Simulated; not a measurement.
# Ir3RhBr4, PBE: a self-consistent calculation at fixed positions

Program: an electronic-structure code (development build), plane waves with its own PAW datasets. The cell is a crystal's, with a point defect. It was generated, and needn't be a real material.

## Input

Lengths are in Å, energies in eV and positions fractional. Keys for the starting density, mixing and convergence are left out.

```yaml
crystal:
  lattice:
    - [-3.36468, 3.313387, 4.46821]
    - [3.26265, -3.29665, 4.379121]
    - [3.339228, 3.271197, -4.455655]
  atoms:
    - { symbol: Ir, position: [0.014675, 0.016966, 0.015799] }
    - { symbol: Rh, position: [0.99204, 0.489928, 0.993129] }
    - { symbol: Ir, position: [0.493205, 0.007128, 0.501308] }
    - { symbol: Ir, position: [0.993162, 0.997265, 0.502565] }
    - { symbol: Br, position: [0.42102, 0.178291, 0.245071] }
    - { symbol: Br, position: [0.178537, 0.427692, 0.740124] }
    - { symbol: Br, position: [0.570534, 0.809106, 0.742813] }
    - { symbol: Br, position: [0.825145, 0.583667, 0.25209] }
kpoints:
  mp_grid: { grid: [4, 4, 4], shift: [0.5, 0.5, 0.5] }
magnetization:
  spin_polarized: false
scf:
  occupations: { method: fermi_dirac }
  lower_state_search: "off"
hamiltonian:
  pseudopotentials: { kind: paw }
  xc: pbe
basis:
  ecutwfc: 420
```

## Result

- Free energy: -53334.6445 eV per cell, -6666.8306 eV per atom (its zero depends on the PAW datasets)
- Energy extrapolated to zero smearing: -53334.4652 eV per cell
- Valence electrons: 96
- k-points at the start of the run: 32
- Spin: not polarised

Electrons near each atom are the smooth valence density's integral over a sphere (radii in Å: Ir 1.40, Rh 1.40, Br 1.40). The spheres may overlap, only waves up to 11 Å⁻¹ are summed, and the values aren't ionic charges.

| Atom | Electrons |
|---|---|
| Ir 1 | 15.96 |
| Rh 2 | 16.13 |
| Ir 3 | 15.86 |
| Ir 4 | 16.01 |
| Br 5 | 6.60 |
| Br 6 | 6.32 |
| Br 7 | 6.32 |
| Br 8 | 6.53 |

Long-wave Fourier components of the smooth valence density, as its integral over the cell times exp(-iG·r), in electrons:

| h k l | d, Å | Re | Im |
|---|---|---|---|
| 1 0 -1 | 5.350 | 24.0 | 0.38 |
| 1 0 0 | 5.291 | 23.9 | -0.88 |
| 0 1 -1 | 5.272 | -23.6 | -0.07 |
| 0 1 0 | 5.232 | 22.8 | -2.29 |
| 1 -1 0 | 4.679 | 0.46 | -0.41 |
| 0 0 1 | 4.644 | -0.08 | -0.38 |
| 1 1 -1 | 4.423 | -0.60 | -3.74 |
| 1 -1 -1 | 3.300 | 12.0 | 2.12 |
| 1 -1 1 | 3.292 | -13.5 | -0.98 |
| 2 0 -1 | 3.245 | -9.25 | -2.22 |
| 1 1 -2 | 3.225 | 8.92 | 0.00 |
| 0 2 -1 | 3.184 | 10.1 | -0.22 |
| 1 1 0 | 3.181 | -10.5 | -2.79 |
| 2 -1 -1 | 2.826 | -21.7 | -1.76 |

This state isn't known to be the ground state.
